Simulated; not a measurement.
# Cs3GaF6, PBE: a self-consistent calculation at fixed positions

Program: an electronic-structure code (development build), plane waves with its own PAW datasets. The cell is strained, with displaced atoms. It was generated, and needn't be a real material.

## Input

Lengths are in Å, energies in eV and positions fractional. Keys for the starting density, mixing and convergence are left out.

```yaml
crystal:
  lattice:
    - [0.007704, 4.693988, 4.693232]
    - [4.689563, 0.004145, 4.696791]
    - [4.703644, 4.711628, -0.009936]
  atoms:
    - { symbol: Cs, position: [0.755618, 0.747226, 0.759537] }
    - { symbol: Cs, position: [0.276004, 0.254643, 0.238719] }
    - { symbol: Cs, position: [0.002375, 0.979844, 0.017888] }
    - { symbol: Ga, position: [0.495683, 0.485952, 0.509861] }
    - { symbol: F, position: [0.303104, 0.697471, 0.691103] }
    - { symbol: F, position: [0.69374, 0.297066, 0.69544] }
    - { symbol: F, position: [0.711221, 0.293867, 0.29316] }
    - { symbol: F, position: [0.301977, 0.721131, 0.296834] }
    - { symbol: F, position: [0.711268, 0.698815, 0.296032] }
    - { symbol: F, position: [0.307107, 0.281416, 0.70767] }
kpoints:
  mp_grid: { grid: [4, 4, 4], shift: [0.5, 0.5, 0.5] }
magnetization:
  spin_polarized: false
scf:
  occupations: { method: fermi_dirac }
  lower_state_search: "off"
hamiltonian:
  pseudopotentials: { kind: paw }
  xc: pbe
basis:
  ecutwfc: 420
```

## Result

- Free energy: -25656.1912 eV per cell, -2565.6191 eV per atom (its zero depends on the PAW datasets)
- Energy extrapolated to zero smearing: -25656.1912 eV per cell
- Valence electrons: 82
- k-points at the start of the run: 32
- Spin: not polarised

Electrons near each atom are the smooth valence density's integral over a sphere (radii in Å: Cs 1.40, Ga 1.40, F 0.96). The spheres may overlap, only waves up to 11 Å⁻¹ are summed, and the values aren't ionic charges.

| Atom | Electrons |
|---|---|
| Cs 1 | 6.68 |
| Cs 2 | 6.68 |
| Cs 3 | 6.74 |
| Ga 4 | 13.48 |
| F 5 | 6.73 |
| F 6 | 6.75 |
| F 7 | 6.71 |
| F 8 | 6.71 |
| F 9 | 6.70 |
| F 10 | 6.73 |

Long-wave Fourier components of the smooth valence density, as its integral over the cell times exp(-iG·r), in electrons:

| h k l | d, Å | Re | Im |
|---|---|---|---|
| 0 0 1 | 5.441 | -16.1 | -0.31 |
| 1 1 1 | 5.425 | -18.1 | -0.59 |
| 0 1 0 | 5.419 | -15.7 | -0.29 |
| 1 0 0 | 5.413 | -17.8 | 0.06 |
| 1 0 1 | 4.701 | 20.9 | -1.27 |
| 1 1 0 | 4.700 | 20.1 | 2.13 |
| 0 1 1 | 4.693 | 20.6 | -0.21 |
| 1 1 2 | 3.329 | 14.0 | -2.18 |
| 0 1 -1 | 3.328 | 11.8 | 1.98 |
| 1 0 -1 | 3.323 | 12.4 | 1.65 |
| 2 1 1 | 3.319 | 13.5 | -0.20 |
| 1 2 1 | 3.319 | 12.1 | -0.97 |
| 1 -1 0 | 3.313 | 12.2 | -3.14 |
| 1 0 2 | 2.840 | -3.87 | 0.82 |

This state isn't known to be the ground state.
